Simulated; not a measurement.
# Au2Sn2Tm2, RPBE: a self-consistent calculation at fixed positions

Program: an electronic-structure code (development build), plane waves with its own PAW datasets. The cell is a crystal's, with a point defect. It was generated, and needn't be a real material.

## Input

Lengths are in Å, energies in eV and positions fractional. Keys for the starting density, mixing and convergence are left out.

```yaml
crystal:
  lattice:
    - [-3.296002, 0.024819, 3.384008]
    - [3.311778, 0.038064, 3.399784]
    - [0.013245, 6.614688, 0.062883]
  atoms:
    - { symbol: Au, position: [0.007661, 0.505633, 0.250067] }
    - { symbol: Sn, position: [0.49874, 0.00282, 0.753776] }
    - { symbol: Tm, position: [0.991153, 0.005936, 0.506347] }
    - { symbol: Tm, position: [0.496272, 0.504494, 0.99854] }
    - { symbol: Sn, position: [0.999257, 0.017287, 0.998025] }
    - { symbol: Au, position: [0.483262, 0.49138, 0.502811] }
kpoints:
  mp_grid: { grid: [4, 4, 3], shift: [0.5, 0.5, 0.0] }
magnetization:
  spin_polarized: false
scf:
  occupations: { method: fermi_dirac }
  lower_state_search: "off"
hamiltonian:
  pseudopotentials: { kind: paw }
  xc: rpbe
basis:
  ecutwfc: 420
```

## Result

- Free energy: -64241.4754 eV per cell, -10706.9126 eV per atom (its zero depends on the PAW datasets)
- Energy extrapolated to zero smearing: -64241.0877 eV per cell
- Valence electrons: 112
- k-points at the start of the run: 24
- Spin: not polarised

Electrons near each atom are the smooth valence density's integral over a sphere (radii in Å: Au 1.40, Sn 1.40, Tm 1.40). The spheres may overlap, only waves up to 11 Å⁻¹ are summed, and the values aren't ionic charges.

| Atom | Electrons |
|---|---|
| Au 1 | 17.96 |
| Sn 2 | 12.55 |
| Tm 3 | 20.94 |
| Tm 4 | 20.98 |
| Sn 5 | 12.32 |
| Au 6 | 17.80 |

Long-wave Fourier components of the smooth valence density, as its integral over the cell times exp(-iG·r), in electrons:

| h k l | d, Å | Re | Im |
|---|---|---|---|
| 0 0 1 | 6.614 | -4.55 | -3.34 |
| 0 1 0 | 4.744 | -9.23 | -1.85 |
| 1 0 0 | 4.722 | 0.02 | -1.79 |
| 0 1 1 | 3.884 | -10.9 | 25.3 |
| 1 0 1 | 3.862 | -12.7 | -23.4 |
| 0 1 -1 | 3.826 | -12.3 | -23.3 |
| 1 0 -1 | 3.825 | -11.4 | 23.5 |
| 1 1 0 | 3.391 | 33.5 | 2.51 |
| 0 0 2 | 3.307 | 33.1 | -0.80 |
| 1 -1 0 | 3.304 | 33.0 | 3.99 |
| 1 1 1 | 3.041 | -2.79 | 1.53 |
| 1 1 -1 | 2.995 | -4.48 | -7.64 |
| 1 -1 -1 | 2.960 | -3.95 | -4.90 |
| 1 -1 1 | 2.951 | -3.43 | 4.23 |

This state isn't known to be the ground state.
